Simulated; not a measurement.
# Si2Ge4Gd4, a composed functional: a self-consistent calculation at fixed positions

Program: an electronic-structure code (development build), plane waves with its own PAW datasets. The cell is a known structure type with other elements put in, then strained and with its atoms displaced. It was generated, and needn't be a real material.

## Input

Lengths are in Å, energies in eV and positions fractional. Keys for the starting density, mixing and convergence are left out.

```yaml
crystal:
  lattice:
    - [0.17022, 5.729206, -0.096641]
    - [4.965878, -2.712972, 0.061971]
    - [1.950127, 0.186896, -7.723939]
  atoms:
    - { symbol: Si, position: [0.139328, 0.011159, 0.267183] }
    - { symbol: Si, position: [0.791363, 0.966072, 0.767644] }
    - { symbol: Ge, position: [0.257587, 0.26526, 0.529223] }
    - { symbol: Ge, position: [0.004879, 0.721526, 0.021344] }
    - { symbol: Ge, position: [0.739797, 0.725567, 0.472565] }
    - { symbol: Ge, position: [0.005281, 0.235164, 0.02468] }
    - { symbol: Gd, position: [0.545358, 0.718893, 0.130134] }
    - { symbol: Gd, position: [0.758071, 0.295635, 0.357814] }
    - { symbol: Gd, position: [0.546135, 0.306008, 0.847401] }
    - { symbol: Gd, position: [0.213845, 0.740672, 0.642995] }
kpoints:
  mp_grid: { grid: [4, 4, 3], shift: [0.0, 0.0, 0.5] }
magnetization:
  spin_polarized: false
scf:
  occupations: { method: fermi_dirac, width: 0.0754 }
  lower_state_search: "off"
hamiltonian:
  pseudopotentials: { kind: paw }
  xc: { exchange: { slater: 0.31, rpw86: 0.69 }, correlation: lyp }
basis:
  ecutwfc: 420
```

## Result

- Free energy: -55490.1916 eV per cell, -5549.0192 eV per atom (its zero depends on the PAW datasets)
- Energy extrapolated to zero smearing: -55489.7022 eV per cell
- Valence electrons: 136
- k-points at the start of the run: 26
- Spin: not polarised

Electrons near each atom are the smooth valence density's integral over a sphere (radii in Å: Si 1.40, Ge 1.40, Gd 1.40). The spheres may overlap, only waves up to 11 Å⁻¹ are summed, and the values aren't ionic charges.

| Atom | Electrons |
|---|---|
| Si 1 | 3.31 |
| Si 2 | 3.11 |
| Ge 3 | 13.03 |
| Ge 4 | 13.05 |
| Ge 5 | 13.16 |
| Ge 6 | 13.08 |
| Gd 7 | 15.96 |
| Gd 8 | 15.92 |
| Gd 9 | 15.89 |
| Gd 10 | 15.90 |

Long-wave Fourier components of the smooth valence density, as its integral over the cell times exp(-iG·r), in electrons:

| h k l | d, Å | Re | Im |
|---|---|---|---|
| 0 0 1 | 7.726 | 0.28 | -2.13 |
| 1 0 0 | 5.049 | 1.35 | 8.35 |
| 0 1 0 | 4.896 | -11.5 | 1.34 |
| 1 -1 0 | 4.835 | 5.33 | -7.17 |
| 0 1 1 | 4.675 | 2.88 | 2.32 |
| 1 0 1 | 4.560 | 26.3 | 0.81 |
| 1 -1 -1 | 4.276 | -17.8 | 9.16 |
| 1 0 -1 | 3.957 | -14.4 | 7.30 |
| 1 -1 1 | 3.942 | 12.3 | 0.52 |
| 0 0 2 | 3.863 | 27.6 | -6.42 |
| 0 1 -1 | 3.748 | -2.22 | 0.82 |
| 0 1 2 | 3.465 | 32.6 | -0.82 |
| 1 0 2 | 3.325 | -8.06 | -9.11 |
| 1 -1 -2 | 3.160 | -0.84 | 7.55 |

This state isn't known to be the ground state.
